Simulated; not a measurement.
# B4Zr4, a composed functional: a self-consistent calculation at fixed positions

Program: an electronic-structure code (development build), plane waves with its own PAW datasets. The cell is a known structure type with other elements put in, at an estimated volume. It was generated, and needn't be a real material.

## Input

Lengths are in Å, energies in eV and positions fractional. Keys for the starting density, mixing and convergence are left out.

```yaml
crystal:
  lattice:
    - [6.033091, 0.0, 0.0]
    - [0.0, 3.303356, 0.0]
    - [0.0, 0.0, 4.57408]
  atoms:
    - { symbol: B, position: [0.04, 0.25, 0.63] }
    - { symbol: B, position: [0.46, 0.75, 0.13] }
    - { symbol: B, position: [0.54, 0.25, 0.87] }
    - { symbol: B, position: [0.96, 0.75, 0.37] }
    - { symbol: Zr, position: [0.178, 0.25, 0.124] }
    - { symbol: Zr, position: [0.322, 0.75, 0.624] }
    - { symbol: Zr, position: [0.678, 0.25, 0.376] }
    - { symbol: Zr, position: [0.822, 0.75, 0.876] }
kpoints:
  mp_grid: { grid: [3, 5, 4], shift: [0.5, 0.0, 0.0] }
magnetization:
  spin_polarized: false
scf:
  occupations: { method: fermi_dirac }
  lower_state_search: "off"
hamiltonian:
  pseudopotentials: { kind: paw }
  xc: { exchange: { slater: 0.36, rpw86: 0.64 }, correlation: pbe }
basis:
  ecutwfc: 420
```

## Result

- Free energy: -17237.0214 eV per cell, -2154.6277 eV per atom (its zero depends on the PAW datasets)
- Energy extrapolated to zero smearing: -17236.9482 eV per cell
- Valence electrons: 60
- k-points at the start of the run: 18
- Spin: not polarised

Electrons near each atom are the smooth valence density's integral over a sphere (radii in Å: B 1.15, Zr 1.40). The spheres may overlap, only waves up to 11 Å⁻¹ are summed, and the values aren't ionic charges.

| Atom | Electrons |
|---|---|
| B 1 | 3.12 |
| B 2 | 3.12 |
| B 3 | 3.12 |
| B 4 | 3.12 |
| Zr 5 | 10.66 |
| Zr 6 | 10.66 |
| Zr 7 | 10.66 |
| Zr 8 | 10.66 |

Long-wave Fourier components of the smooth valence density, as the integral over the cell of the density times exp(-iG·r), in electrons:

| h k l | d, Å | Re | Im |
|---|---|---|---|
| 1 0 1 | 3.645 | 4.34 | 0.00 |
| 1 0 -1 | 3.645 | 4.34 | 0.00 |
| 2 0 0 | 3.017 | -9.96 | 0.00 |
| 0 1 1 | 2.678 | -10.9 | 0.00 |
| 0 1 -1 | 2.678 | 10.9 | 0.00 |
| 2 0 1 | 2.518 | -8.99 | 0.00 |
| 2 0 -1 | 2.518 | 8.99 | 0.00 |
| 1 1 1 | 2.448 | -10.9 | 0.00 |
| 1 1 -1 | 2.448 | -10.9 | 0.00 |
| 1 -1 1 | 2.448 | 10.9 | 0.00 |
| 1 -1 -1 | 2.448 | 10.9 | 0.00 |
| 0 0 2 | 2.287 | -0.27 | 0.00 |
| 2 1 0 | 2.228 | -13.7 | 0.00 |
| 2 -1 0 | 2.228 | 13.7 | 0.00 |

This state isn't known to be the ground state.
